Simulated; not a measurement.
# Cs2O4H6, a composed functional: a self-consistent calculation at fixed positions

Program: an electronic-structure code (development build), plane waves with its own PAW datasets. The cell is strained, with displaced atoms. It was generated, and needn't be a real material.

## Input

Lengths are in Å, energies in eV and positions fractional. Keys for the starting density, mixing and convergence are left out.

```yaml
crystal:
  lattice:
    - [-3.9e-05, 4.398348, -0.000587]
    - [4.398676, -3.9e-05, 0.000644]
    - [2.198182, 2.200191, -7.763468]
  atoms:
    - { symbol: Cs, position: [0.866153, 0.126065, 0.753749] }
    - { symbol: Cs, position: [0.124868, 0.874871, 0.252255] }
    - { symbol: O, position: [0.705172, 0.459212, 0.090428] }
    - { symbol: O, position: [0.457683, 0.708949, 0.59027] }
    - { symbol: O, position: [0.294723, 0.537791, 0.912066] }
    - { symbol: O, position: [0.542379, 0.303981, 0.411834] }
    - { symbol: H, position: [0.626717, 0.368564, 0.250192] }
    - { symbol: H, position: [0.379705, 0.634479, 0.744283] }
    - { symbol: H, position: [0.498435, 0.502271, 0.001588] }
    - { symbol: H, position: [0.501007, 0.993196, 0.500442] }
    - { symbol: H, position: [0.997793, 0.502869, 0.997528] }
    - { symbol: H, position: [0.491808, 0.496779, 0.500716] }
kpoints:
  mp_grid: { grid: [4, 4, 3], shift: [0.5, 0.5, 0.0] }
magnetization:
  spin_polarized: false
scf:
  occupations: { method: fermi_dirac, width: 0.1227 }
  lower_state_search: "off"
hamiltonian:
  pseudopotentials: { kind: paw }
  xc:
    exchange: { pbe: { weight: 1.0, kappa: 0.54, mu: 0.2422 } }
    correlation: lyp
basis:
  ecutwfc: 420
```

## Result

- Free energy: -13725.5972 eV per cell, -1143.7998 eV per atom (its zero depends on the PAW datasets)
- Energy extrapolated to zero smearing: -13725.5972 eV per cell
- Valence electrons: 48
- k-points at the start of the run: 24
- Spin: not polarised

Electrons near each atom are the smooth valence density's integral over a sphere (radii in Å: Cs 1.40, O 0.95, H 0.66). The spheres may overlap, only waves up to 11 Å⁻¹ are summed, and the values aren't ionic charges.

| Atom | Electrons |
|---|---|
| Cs 1 | 6.67 |
| Cs 2 | 6.67 |
| O 3 | 5.75 |
| O 4 | 5.77 |
| O 5 | 5.73 |
| O 6 | 5.75 |
| H 7 | 0.75 |
| H 8 | 0.76 |
| H 9 | 0.68 |
| H 10 | 0.67 |
| H 11 | 0.67 |
| H 12 | 0.69 |

Long-wave Fourier components of the smooth valence density, as its integral over the cell times exp(-iG·r), in electrons:

| h k l | d, Å | Re | Im |
|---|---|---|---|
| 0 0 1 | 7.763 | 0.06 | -0.01 |
| 0 1 0 | 4.232 | -8.72 | 0.04 |
| 1 0 1 | 4.232 | 8.24 | -0.13 |
| 0 1 1 | 4.232 | -8.14 | -0.03 |
| 1 0 0 | 4.231 | -8.71 | 0.18 |
| 0 0 2 | 3.882 | 1.38 | 0.17 |
| 0 1 -1 | 3.352 | -4.75 | -0.47 |
| 1 0 2 | 3.352 | -4.49 | 0.04 |
| 0 1 2 | 3.351 | -4.49 | -0.12 |
| 1 0 -1 | 3.351 | 4.93 | 0.27 |
| 1 -1 0 | 3.110 | 0.39 | 0.03 |
| 1 1 1 | 3.110 | -0.42 | -0.02 |
| 1 -1 1 | 2.888 | -15.9 | -0.22 |
| 1 1 0 | 2.887 | 15.7 | -0.03 |

This state isn't known to be the ground state.
